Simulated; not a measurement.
# O2SeHo2, PBE +U with spin-orbit coupling: a self-consistent calculation at fixed positions

Program: an electronic-structure code (development build), plane waves with its own PAW datasets. The cell is a known structure type with other elements put in, at an estimated volume. It was generated, and needn't be a real material.

## Input

Lengths are in Å, energies in eV and positions fractional. Keys for the starting density, mixing and convergence are left out.

```yaml
crystal:
  lattice:
    - [3.82683, 0.0, 0.0]
    - [-1.913415, 3.314137, 0.0]
    - [0.0, 0.0, 6.754609]
  atoms:
    - { symbol: O, position: [0.3333, 0.6667, 0.62] }
    - { symbol: O, position: [0.6667, 0.3333, 0.38] }
    - { symbol: Se, position: [0.0, 0.0, 0.0] }
    - { symbol: Ho, position: [0.3333, 0.6667, 0.29], spin: 4, spin_axis: [0.0, 0.0, 1.0] }
    - { symbol: Ho, position: [0.6667, 0.3333, 0.71], spin: 4, spin_axis: [0.0, 0.0, 1.0] }
kpoints:
  mp_grid: { grid: [5, 5, 3], shift: [0.0, 0.0, 0.0] }
magnetization:
  noncollinear: true
  spin_orbit: true
scf:
  occupations: { method: fermi_dirac, width: 0.0238 }
hamiltonian:
  pseudopotentials: { kind: paw_fr }
  xc: pbe
  hubbard:
    projectors: all-electron-ortho-atomic
    sites: [{ species: Ho, l: f, u: 4.53, j: 0.8 }]
basis:
  ecutwfc: 420
```

## Result

- Free energy: -29281.6801 eV per cell, -5856.3360 eV per atom (its zero depends on the PAW datasets)
- Energy extrapolated to zero smearing: -29281.6801 eV per cell
- Valence electrons: 70
- k-points at the start of the run: 75 (the crystal's symmetry wasn't imposed)
- Spin: spinor wavefunctions
- Total spin moment of the cell: about (0.3, -0.2, 0.0) μB

Electrons near each atom are the smooth valence density's integral over a sphere (radii in Å: O 0.95, Se 1.40, Ho 1.40). The spheres may overlap, only waves up to 11 Å⁻¹ are summed, and the values aren't ionic charges. The spin moments are the program's own, under a smooth weight round each atom that overlaps its neighbours', so an atom can show some of a neighbour's spin and they needn't add up to the total.

| Atom | Electrons | Spin moment (x, y, z), μB |
|---|---|---|
| O 1 | 5.73 | 0.01, 0.00, 0.01 |
| O 2 | 5.73 | 0.00, 0.00, -0.01 |
| Se 3 | 15.23 | 0.00, 0.00, 0.00 |
| Ho 4 | 18.88 | -0.25, 0.14, -0.70 |
| Ho 5 | 18.88 | 0.53, -0.31, 0.75 |

Eigenvalues of the Hubbard occupation matrices (spin and orbital together):

- Ho 4 4f: 0.01 0.01 0.01 0.02 1.00 1.00 1.00 1.00 1.00 1.00 1.00 1.00 1.00 1.00
- Ho 5 4f: 0.01 0.01 0.01 0.02 1.00 1.00 1.00 1.00 1.00 1.00 1.00 1.00 1.00 1.00

Long-wave Fourier components of the smooth valence density, as its integral over the cell times exp(-iG·r), in electrons:

| h k l | d, Å | Re | Im |
|---|---|---|---|
| 0 0 1 | 6.755 | -2.88 | 0.00 |
| 0 0 2 | 3.377 | -12.9 | 0.00 |
| 0 1 0 | 3.314 | -7.55 | 0.00 |
| 1 0 0 | 3.314 | -7.55 | 0.00 |
| 1 -1 0 | 3.314 | -7.57 | 0.00 |
| 0 1 1 | 2.975 | 34.6 | 0.00 |
| 0 1 -1 | 2.975 | 0.59 | 0.00 |
| 1 0 1 | 2.975 | 0.59 | 0.00 |
| 1 0 -1 | 2.975 | 34.6 | 0.00 |
| 1 -1 1 | 2.975 | 34.6 | 0.00 |
| 1 -1 -1 | 2.975 | 0.60 | 0.00 |
| 0 1 2 | 2.365 | 15.8 | 0.00 |
| 0 1 -2 | 2.365 | 21.4 | 0.00 |
| 1 0 2 | 2.365 | 21.4 | 0.00 |

This state isn't known to be the ground state. An open f shell has many self-consistent states, and a run often ends in a higher one.
